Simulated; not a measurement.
# Sn12Ni4Sr4, a composed functional +U: a self-consistent calculation at fixed positions

Program: an electronic-structure code (development build), plane waves with its own PAW datasets. The cell is a crystal's, with a point defect. It was generated, and needn't be a real material.

## Input

Lengths are in Å, energies in eV and positions fractional. Keys for the starting density, mixing and convergence are left out.

```yaml
crystal:
  lattice:
    - [-2.451692, 2.305313, 5.505902]
    - [7.403032, 2.31201, 5.523877]
    - [2.45839, 6.905115, -5.498269]
  atoms:
    - { symbol: Sn, position: [0.998718, 0.128589, 0.617173] }
    - { symbol: Sn, position: [0.506444, 0.623346, 0.625051] }
    - { symbol: Sn, position: [0.497608, 0.128299, 0.126282] }
    - { symbol: Sn, position: [0.997283, 0.627475, 0.118236] }
    - { symbol: Sn, position: [0.003216, 0.374751, 0.87565] }
    - { symbol: Sn, position: [0.492602, 0.882895, 0.868312] }
    - { symbol: Sn, position: [0.505023, 0.369312, 0.383266] }
    - { symbol: Ni, position: [0.00888, 0.877125, 0.372916] }
    - { symbol: Sn, position: [0.928841, 0.214388, 0.28483] }
    - { symbol: Sn, position: [0.43524, 0.719621, 0.291001] }
    - { symbol: Sn, position: [0.425448, 0.215767, 0.774363] }
    - { symbol: Sn, position: [0.935217, 0.715453, 0.786337] }
    - { symbol: Ni, position: [0.167798, 0.324605, 0.171019] }
    - { symbol: Ni, position: [0.647579, 0.831252, 0.167396] }
    - { symbol: Ni, position: [0.652538, 0.329998, 0.671468] }
    - { symbol: Sn, position: [0.164695, 0.824447, 0.670071] }
    - { symbol: Sr, position: [0.001545, 0.998524, 0.002436] }
    - { symbol: Sr, position: [0.496783, 0.497083, 0.996053] }
    - { symbol: Sr, position: [0.502196, 0.002125, 0.497476] }
    - { symbol: Sr, position: [0.997976, 0.49976, 0.504887] }
kpoints:
  mp_grid: { grid: [3, 2, 2], shift: [0.0, 0.5, 0.5] }
magnetization:
  spin_polarized: false
scf:
  occupations: { method: fermi_dirac }
  lower_state_search: "off"
hamiltonian:
  pseudopotentials: { kind: paw }
  xc: { exchange: r2scan, correlation: pbe }
  hubbard: { projectors: atomic, sites: [{ species: Ni, l: d, u_eff: 4.34 }] }
basis:
  ecutwfc: 500
```

## Result

- Free energy: -110054.6315 eV per cell, -5502.7316 eV per atom (its zero depends on the PAW datasets)
- Energy extrapolated to zero smearing: -110054.5253 eV per cell
- Valence electrons: 280
- k-points at the start of the run: 6
- Spin: not polarised

Electrons near each atom are the smooth valence density's integral over a sphere (radii in Å: Sn 1.40, Ni 1.38, Sr 1.40). The spheres may overlap, only waves up to 11 Å⁻¹ are summed, and the values aren't ionic charges.

| Atom | Electrons |
|---|---|
| Sn 1 | 12.30 |
| Sn 2 | 12.33 |
| Sn 3 | 12.24 |
| Sn 4 | 12.18 |
| Sn 5 | 12.27 |
| Sn 6 | 12.40 |
| Sn 7 | 12.28 |
| Ni 8 | 17.37 |
| Sn 9 | 12.27 |
| Sn 10 | 12.26 |
| Sn 11 | 12.31 |
| Sn 12 | 12.44 |
| Ni 13 | 17.80 |
| Ni 14 | 17.67 |
| Ni 15 | 17.85 |
| Sn 16 | 12.72 |
| Sr 17 | 8.01 |
| Sr 18 | 8.01 |
| Sr 19 | 8.01 |
| Sr 20 | 8.02 |

Eigenvalues of the Hubbard occupation matrices (for one spin):

- Ni 8 3d: 0.90 0.92 0.94 0.95 0.95
- Ni 13 3d: 0.91 0.93 0.94 0.94 0.95
- Ni 14 3d: 0.90 0.93 0.94 0.94 0.95
- Ni 15 3d: 0.91 0.93 0.94 0.94 0.95

Long-wave Fourier components of the smooth valence density, as the integral over the cell of the density times exp(-iG·r), in electrons:

| h k l | d, Å | Re | Im |
|---|---|---|---|
| 0 1 0 | 9.008 | 2.24 | -2.37 |
| 0 0 1 | 8.493 | -2.68 | -6.05 |
| 0 1 1 | 6.734 | 4.10 | -6.29 |
| 1 0 -1 | 5.879 | 2.81 | 3.26 |
| 1 1 0 | 5.747 | -1.60 | 2.23 |
| 0 1 -1 | 5.743 | -6.81 | 8.19 |
| 1 0 0 | 5.736 | -0.36 | 1.39 |
| 1 1 -1 | 5.508 | -61.7 | -17.7 |
| 0 2 0 | 4.504 | -45.4 | 36.2 |
| 1 -1 -1 | 4.492 | -43.3 | 36.3 |
| 1 2 0 | 4.271 | 0.34 | -0.27 |
| 0 2 1 | 4.268 | 7.20 | 2.86 |
| 1 -1 0 | 4.258 | 5.42 | -1.57 |
| 1 0 -2 | 4.256 | 0.29 | -10.5 |

This state isn't known to be the ground state. Spin polarisation was switched off, and a magnetic state may lie much lower.
